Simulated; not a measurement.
# IrO2Ca2Cl2, a composed functional: a self-consistent calculation at fixed positions

Program: an electronic-structure code (development build), plane waves with its own PAW datasets. The cell is a known structure type with other elements put in, then strained and with its atoms displaced. It was generated, and needn't be a real material.

## Input

Lengths are in Å, energies in eV and positions fractional. Keys for the starting density, mixing and convergence are left out.

```yaml
crystal:
  lattice:
    - [0.081727, 3.682445, 0.007158]
    - [3.747898, 0.081727, 0.036546]
    - [1.833403, 1.86614, -8.661021]
  atoms:
    - { symbol: Ir, position: [0.014762, 0.026419, 0.012636] }
    - { symbol: O, position: [0.478421, 0.027875, 0.9753] }
    - { symbol: O, position: [0.026332, 0.490878, 0.005867] }
    - { symbol: Ca, position: [0.39905, 0.440016, 0.177381] }
    - { symbol: Ca, position: [0.565029, 0.588249, 0.834038] }
    - { symbol: Cl, position: [0.157025, 0.17068, 0.666873] }
    - { symbol: Cl, position: [0.837263, 0.79751, 0.343902] }
kpoints:
  mp_grid: { grid: [4, 3, 1], shift: [0, 0, 0] }
magnetization:
  spin_polarized: false
scf:
  occupations: { method: fermi_dirac, width: 0.1116 }
hamiltonian:
  pseudopotentials: { kind: paw }
  xc:
    exchange: pbe
    correlation: pbe
    exx: { coeff: 0.37, omega: 0.124 }
basis:
  ecutwfc: 420
```

## Result

The hybrid ran on the mesh above. Its free energy and density were then corrected to a 5×5×2 mesh, by adding the change that a PBE run showed between the two meshes.

- Free energy: -18873.1322 eV per cell, -2696.1617 eV per atom (its zero depends on the PAW datasets)
- Valence electrons: 63
- k-points at the start of the run: 7
- Spin: not polarised

Electrons near each atom are the smooth valence density's integral over a sphere (radii in Å: Ir 1.40, O 0.95, Ca 1.40, Cl 1.28). The spheres may overlap, only waves up to 11 Å⁻¹ are summed, and the values aren't ionic charges.

| Atom | Electrons |
|---|---|
| Ir 1 | 17.72 |
| O 2 | 6.15 |
| O 3 | 6.08 |
| Ca 4 | 8.55 |
| Ca 5 | 8.65 |
| Cl 6 | 6.26 |
| Cl 7 | 6.26 |

Long-wave Fourier components of the smooth valence density, as its integral over the cell times exp(-iG·r), in electrons:

| h k l | d, Å | Re | Im |
|---|---|---|---|
| 0 0 1 | 8.682 | 28.9 | -0.62 |
| 0 0 2 | 4.341 | 10.6 | 0.02 |
| 0 1 0 | 3.675 | 3.56 | -1.72 |
| 0 1 1 | 3.646 | 6.14 | -1.37 |
| 1 0 0 | 3.602 | 5.31 | -3.71 |
| 1 0 1 | 3.598 | 4.56 | -5.33 |
| 0 1 -1 | 3.172 | 2.31 | -3.85 |
| 0 1 2 | 3.117 | 3.49 | -3.09 |
| 1 0 -1 | 3.110 | 3.06 | -0.90 |
| 1 0 2 | 3.101 | 3.46 | -5.30 |
| 0 0 3 | 2.894 | 13.0 | -0.26 |
| 1 1 1 | 2.684 | 16.2 | -2.47 |
| 1 1 0 | 2.576 | 2.60 | -1.79 |
| 0 1 -2 | 2.571 | 19.9 | -2.00 |

This state isn't known to be the ground state.
